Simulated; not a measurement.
# Te8Os4, a composed functional: a self-consistent calculation at fixed positions

Program: an electronic-structure code (development build), plane waves with its own PAW datasets. The cell is strained, with displaced atoms. It was generated, and needn't be a real material.

## Input

Lengths are in Å, energies in eV and positions fractional. Keys for the starting density, mixing and convergence are left out.

```yaml
crystal:
  lattice:
    - [6.396798, 0.011828, -0.005892]
    - [0.011828, 6.377398, -0.000838]
    - [-0.005892, -0.000838, 6.410741]
  atoms:
    - { symbol: Te, position: [0.349954, 0.402341, 0.382942] }
    - { symbol: Te, position: [0.098445, 0.60171, 0.913081] }
    - { symbol: Te, position: [0.856449, 0.078007, 0.603503] }
    - { symbol: Te, position: [0.643596, 0.89757, 0.0894] }
    - { symbol: Te, position: [0.613404, 0.613652, 0.582859] }
    - { symbol: Te, position: [0.881169, 0.375043, 0.114099] }
    - { symbol: Te, position: [0.089878, 0.863006, 0.382796] }
    - { symbol: Te, position: [0.346924, 0.147234, 0.863912] }
    - { symbol: Os, position: [0.004856, 0.027675, 0.974242] }
    - { symbol: Os, position: [0.485178, 0.017095, 0.496674] }
    - { symbol: Os, position: [0.490986, 0.48088, 0.026173] }
    - { symbol: Os, position: [0.032765, 0.482541, 0.51842] }
kpoints:
  mp_grid: { grid: [3, 3, 3], shift: [0.5, 0.0, 0.0] }
magnetization:
  spin_polarized: false
scf:
  occupations: { method: fermi_dirac }
  lower_state_search: "off"
hamiltonian:
  pseudopotentials: { kind: paw }
  xc: { exchange: b88, correlation: pbe }
basis:
  ecutwfc: 420
```

## Result

- Free energy: -101696.5312 eV per cell, -8474.7109 eV per atom (its zero depends on the PAW datasets)
- Energy extrapolated to zero smearing: -101696.5225 eV per cell
- Valence electrons: 192
- k-points at the start of the run: 14
- Spin: not polarised

Electrons near each atom are the smooth valence density's integral over a sphere (radii in Å: Te 1.40, Os 1.40). The spheres may overlap, only waves up to 11 Å⁻¹ are summed, and the values aren't ionic charges.

| Atom | Electrons |
|---|---|
| Te 1 | 14.71 |
| Te 2 | 14.42 |
| Te 3 | 14.45 |
| Te 4 | 14.22 |
| Te 5 | 14.26 |
| Te 6 | 14.49 |
| Te 7 | 14.35 |
| Te 8 | 14.40 |
| Os 9 | 15.22 |
| Os 10 | 14.93 |
| Os 11 | 14.98 |
| Os 12 | 15.18 |

Long-wave Fourier components of the smooth valence density, as its integral over the cell times exp(-iG·r), in electrons:

| h k l | d, Å | Re | Im |
|---|---|---|---|
| 0 0 1 | 6.411 | -0.77 | -0.83 |
| 1 0 0 | 6.397 | 6.26 | -3.24 |
| 0 1 0 | 6.377 | -2.11 | -6.37 |
| 1 0 -1 | 4.532 | 2.98 | 0.36 |
| 1 1 0 | 4.525 | -3.89 | 11.7 |
| 1 0 1 | 4.524 | 5.47 | 3.60 |
| 0 1 -1 | 4.522 | -4.01 | -11.9 |
| 0 1 1 | 4.521 | 2.07 | 1.09 |
| 1 -1 0 | 4.508 | 7.50 | 7.12 |
| 1 1 -1 | 3.699 | 4.44 | 2.07 |
| 1 1 1 | 3.694 | 8.50 | -8.70 |
| 1 -1 -1 | 3.689 | 5.29 | -2.72 |
| 1 -1 1 | 3.686 | 8.88 | 0.87 |
| 0 0 2 | 3.205 | 56.1 | -0.46 |

This state isn't known to be the ground state.
